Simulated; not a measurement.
# SrC2H6, a composed functional: a self-consistent calculation at fixed positions

Program: an electronic-structure code (development build), plane waves with its own PAW datasets. The system is an isolated atom, molecule or cluster in a periodic box.

## Input

Lengths are in Å, energies in eV and positions fractional. Keys for the starting density, mixing and convergence are left out.

```yaml
crystal:
  lattice:
    - [16.093167, 0.0, 0.0]
    - [0.0, 16.093167, 0.0]
    - [0.0, 0.0, 16.093167]
  atoms:
    - { symbol: Sr, position: [0.5, 0.5, 0.5] }
    - { symbol: C, position: [0.5, 0.5, 0.655420041] }
    - { symbol: H, position: [0.5, 0.563936402, 0.677771142] }
    - { symbol: H, position: [0.444629452, 0.468031799, 0.677771142] }
    - { symbol: H, position: [0.555370548, 0.468031799, 0.677771142] }
    - { symbol: C, position: [0.5, 0.5, 0.344579959] }
    - { symbol: H, position: [0.5, 0.563936402, 0.322228858] }
    - { symbol: H, position: [0.555370548, 0.468031799, 0.322228858] }
    - { symbol: H, position: [0.444629452, 0.468031799, 0.322228858] }
kpoints:
  mp_grid: { grid: [1, 1, 1], shift: [0, 0, 0] }
magnetization:
  spin_polarized: false
scf:
  occupations: { method: fermi_dirac }
hamiltonian:
  pseudopotentials: { kind: paw }
  xc:
    exchange: pbe
    correlation: pbe
    exx: { coeff: 0.277, omega: 0.215 }
basis:
  ecutwfc: 420
```

## Result

- Free energy: -4143.6161 eV per cell, -460.4018 eV per atom (its zero depends on the PAW datasets)
- Valence electrons: 24
- k-points at the start of the run: 1
- Spin: not polarised

Electrons near each atom are the smooth valence density's integral over a sphere (radii in Å: Sr 1.40, C 1.06, H 0.66). The spheres may overlap, only waves up to 11 Å⁻¹ are summed, and the values aren't ionic charges.

| Atom | Electrons |
|---|---|
| Sr 1 | 8.04 |
| C 2 | 4.41 |
| H 3 | 0.87 |
| H 4 | 0.87 |
| H 5 | 0.87 |
| C 6 | 4.41 |
| H 7 | 0.87 |
| H 8 | 0.87 |
| H 9 | 0.87 |

Long-wave Fourier components of the smooth valence density, as its integral over the cell times exp(-iG·r), in electrons:

| h k l | d, Å | Re | Im |
|---|---|---|---|
| 0 0 1 | 16.093 | -16.3 | 0.00 |
| 0 1 0 | 16.093 | -23.3 | -0.01 |
| 1 0 0 | 16.093 | -23.3 | 0.00 |
| 0 1 1 | 11.380 | 15.8 | 0.01 |
| 0 1 -1 | 11.380 | 15.8 | 0.01 |
| 1 0 1 | 11.380 | 15.8 | 0.00 |
| 1 0 -1 | 11.380 | 15.8 | 0.00 |
| 1 1 0 | 11.380 | 22.6 | -0.03 |
| 1 -1 0 | 11.380 | 22.6 | 0.03 |
| 1 1 1 | 9.291 | -15.4 | 0.01 |
| 1 1 -1 | 9.291 | -15.4 | 0.01 |
| 1 -1 1 | 9.291 | -15.4 | -0.01 |
| 1 -1 -1 | 9.291 | -15.4 | -0.01 |
| 0 0 2 | 8.047 | 1.56 | 0.00 |

This state isn't known to be the ground state.
